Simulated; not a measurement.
# CoGaMn2, a composed functional: a self-consistent calculation at fixed positions

Program: an electronic-structure code (development build), plane waves with its own PAW datasets. The cell is a known structure type with other elements put in, at an estimated volume. It was generated, and needn't be a real material.

## Input

Lengths are in Å, energies in eV and positions fractional. Keys for the starting density, mixing and convergence are left out.

```yaml
crystal:
  lattice:
    - [0.0, 2.93901, 2.93901]
    - [2.93901, 0.0, 2.93901]
    - [2.93901, 2.93901, 0.0]
  atoms:
    - { symbol: Co, position: [0.5, 0.5, 0.5] }
    - { symbol: Ga, position: [0.0, 0.0, 0.0] }
    - { symbol: Mn, position: [0.25, 0.25, 0.25] }
    - { symbol: Mn, position: [0.75, 0.75, 0.75] }
kpoints:
  mp_grid: { grid: [5, 5, 5], shift: [0.0, 0.0, 0.0] }
magnetization:
  spin_polarized: false
scf:
  occupations: { method: fermi_dirac, width: 0.0201 }
  lower_state_search: "off"
hamiltonian:
  pseudopotentials: { kind: paw }
  xc: { exchange: rpbe, correlation: vwn5 }
basis:
  ecutwfc: 420
```

## Result

- Free energy: -16842.7800 eV per cell, -4210.6950 eV per atom (its zero depends on the PAW datasets)
- Energy extrapolated to zero smearing: -16842.7693 eV per cell
- Valence electrons: 60
- k-points at the start of the run: 10
- Spin: not polarised

Electrons near each atom are the smooth valence density's integral over a sphere (radii in Å: Co 1.39, Ga 1.40, Mn 1.40). The spheres may overlap, only waves up to 11 Å⁻¹ are summed, and the values aren't ionic charges.

| Atom | Electrons |
|---|---|
| Co 1 | 16.84 |
| Ga 2 | 12.50 |
| Mn 3 | 14.83 |
| Mn 4 | 14.83 |

Long-wave Fourier components of the smooth valence density, as the integral over the cell of the density times exp(-iG·r), in electrons:

| h k l | d, Å | Re | Im |
|---|---|---|---|
| 0 0 1 | 3.394 | -3.68 | 0.00 |
| 0 1 0 | 3.394 | -3.68 | 0.00 |
| 1 0 0 | 3.394 | -3.68 | 0.00 |
| 1 1 1 | 3.394 | -3.68 | 0.00 |
| 0 1 1 | 2.939 | 0.89 | 0.00 |
| 1 0 1 | 2.939 | 0.89 | 0.00 |
| 1 1 0 | 2.939 | 0.89 | 0.00 |
| 0 1 -1 | 2.078 | 32.6 | 0.00 |
| 1 0 -1 | 2.078 | 32.6 | 0.00 |
| 1 1 2 | 2.078 | 32.6 | 0.00 |
| 1 2 1 | 2.078 | 32.6 | 0.00 |
| 1 -1 0 | 2.078 | 32.6 | 0.00 |
| 2 1 1 | 2.078 | 32.6 | 0.00 |
| 0 1 2 | 1.772 | -2.26 | 0.00 |

This state isn't known to be the ground state. Spin polarisation was switched off, and a magnetic state may lie much lower.
